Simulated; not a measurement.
# HfLi2F6, PBE: a self-consistent calculation at fixed positions

Program: an electronic-structure code (development build), plane waves with its own PAW datasets. The cell is strained, with displaced atoms. It was generated, and needn't be a real material.

## Input

Lengths are in Å, energies in eV and positions fractional. Keys for the starting density, mixing and convergence are left out.

```yaml
crystal:
  lattice:
    - [2.415986, 4.231513, 0.039521]
    - [-2.445246, 4.248407, 0.040146]
    - [-0.000584, 0.042946, 4.543401]
  atoms:
    - { symbol: Hf, position: [0.991685, 0.980064, 0.000204] }
    - { symbol: Li, position: [0.329996, 0.359129, 0.497217] }
    - { symbol: Li, position: [0.688836, 0.574745, 0.458521] }
    - { symbol: F, position: [0.973461, 0.385104, 0.263081] }
    - { symbol: F, position: [0.642606, 0.011873, 0.226394] }
    - { symbol: F, position: [0.303093, 0.635744, 0.194236] }
    - { symbol: F, position: [0.59611, 0.336211, 0.754671] }
    - { symbol: F, position: [0.30832, 0.004222, 0.772494] }
    - { symbol: F, position: [0.008661, 0.69485, 0.765122] }
kpoints:
  mp_grid: { grid: [4, 4, 4], shift: [0.0, 0.0, 0.5] }
magnetization:
  spin_polarized: false
scf:
  occupations: { method: fermi_dirac }
  lower_state_search: "off"
hamiltonian:
  pseudopotentials: { kind: paw }
  xc: pbe
basis:
  ecutwfc: 420
```

## Result

- Free energy: -20992.0711 eV per cell, -2332.4523 eV per atom (its zero depends on the PAW datasets)
- Energy extrapolated to zero smearing: -20992.0711 eV per cell
- Valence electrons: 74
- k-points at the start of the run: 32
- Spin: not polarised

Electrons near each atom are the smooth valence density's integral over a sphere (radii in Å: Hf 1.40, Li 1.40, F 0.96). The spheres may overlap, only waves up to 11 Å⁻¹ are summed, and the values aren't ionic charges.

| Atom | Electrons |
|---|---|
| Hf 1 | 25.46 |
| Li 2 | 4.29 |
| Li 3 | 4.92 |
| F 4 | 6.79 |
| F 5 | 6.80 |
| F 6 | 6.87 |
| F 7 | 6.78 |
| F 8 | 6.80 |
| F 9 | 6.93 |

Long-wave Fourier components of the smooth valence density, as its integral over the cell times exp(-iG·r), in electrons:

| h k l | d, Å | Re | Im |
|---|---|---|---|
| 0 0 1 | 4.543 | 21.0 | -0.27 |
| 1 1 0 | 4.239 | 19.0 | 8.91 |
| 0 1 0 | 4.230 | 15.3 | 2.21 |
| 1 0 0 | 4.205 | 17.6 | -1.40 |
| 1 1 1 | 3.129 | 18.9 | 8.12 |
| 0 1 1 | 3.111 | 20.7 | 8.32 |
| 1 0 1 | 3.100 | 20.8 | -2.33 |
| 0 1 -1 | 3.081 | 21.0 | 1.55 |
| 1 0 -1 | 3.072 | 14.6 | 0.22 |
| 1 1 -1 | 3.071 | 20.2 | 1.51 |
| 1 2 0 | 2.451 | 3.46 | 4.59 |
| 2 1 0 | 2.436 | 4.85 | -1.12 |
| 1 -1 0 | 2.431 | 4.20 | -5.45 |
| 0 0 2 | 2.271 | -8.66 | -0.28 |

This state isn't known to be the ground state.
